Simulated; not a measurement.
# Si2Er, HSE06: a self-consistent calculation at fixed positions

Program: an electronic-structure code (development build), plane waves with its own PAW datasets. The cell is a known structure type with other elements put in, at an estimated volume. It was generated, and needn't be a real material.

## Input

Lengths are in Å, energies in eV and positions fractional. Keys for the starting density, mixing and convergence are left out.

```yaml
crystal:
  lattice:
    - [3.669913, 0.0, 0.0]
    - [-1.834956, 3.178238, 0.0]
    - [0.0, 0.0, 4.329569]
  atoms:
    - { symbol: Si, position: [0.3333, 0.6667, 0.5] }
    - { symbol: Si, position: [0.6666, 0.3333, 0.5] }
    - { symbol: Er, position: [0.0, 0.0, 0.0] }
kpoints:
  mp_grid: { grid: [3, 3, 3], shift: [0, 0, 0] }
magnetization:
  spin_polarized: false
scf:
  occupations: { method: fermi_dirac }
hamiltonian:
  pseudopotentials: { kind: paw }
  xc: hse06
basis:
  ecutwfc: 420
```

## Result

The hybrid ran on the mesh above. Its free energy and density were then corrected to a 6×6×4 mesh, by adding the change that a PBE run showed between the two meshes.

- Free energy: -13357.1653 eV per cell, -4452.3884 eV per atom (its zero depends on the PAW datasets)
- Valence electrons: 30
- Spin: not polarised

Electrons near each atom are the smooth valence density's integral over a sphere (radii in Å: Si 1.40, Er 1.40). The spheres may overlap, only waves up to 11 Å⁻¹ are summed, and the values aren't ionic charges.

| Atom | Electrons |
|---|---|
| Si 1 | 4.19 |
| Si 2 | 4.19 |
| Er 3 | 20.21 |

Long-wave Fourier components of the smooth valence density, as its integral over the cell times exp(-iG·r), in electrons:

| h k l | d, Å | Re | Im |
|---|---|---|---|
| 0 0 1 | 4.330 | 13.2 | 0.00 |
| 0 1 0 | 3.178 | 13.8 | 0.00 |
| 1 -1 0 | 3.178 | 13.8 | 0.00 |
| 1 0 0 | 3.178 | 13.8 | 0.00 |
| 0 1 1 | 2.562 | 13.7 | 0.00 |
| 0 1 -1 | 2.562 | 13.7 | 0.00 |
| 1 0 1 | 2.562 | 13.7 | 0.00 |
| 1 0 -1 | 2.562 | 13.7 | 0.00 |
| 1 -1 1 | 2.562 | 13.7 | 0.00 |
| 1 -1 -1 | 2.562 | 13.7 | 0.00 |
| 0 0 2 | 2.165 | 11.6 | 0.00 |
| 1 1 0 | 1.835 | 9.01 | 0.00 |
| 1 -2 0 | 1.835 | 9.01 | 0.00 |
| 2 -1 0 | 1.835 | 9.01 | 0.00 |

A later search on this cell and these settings reached a lower state, so the state above isn't the ground state.
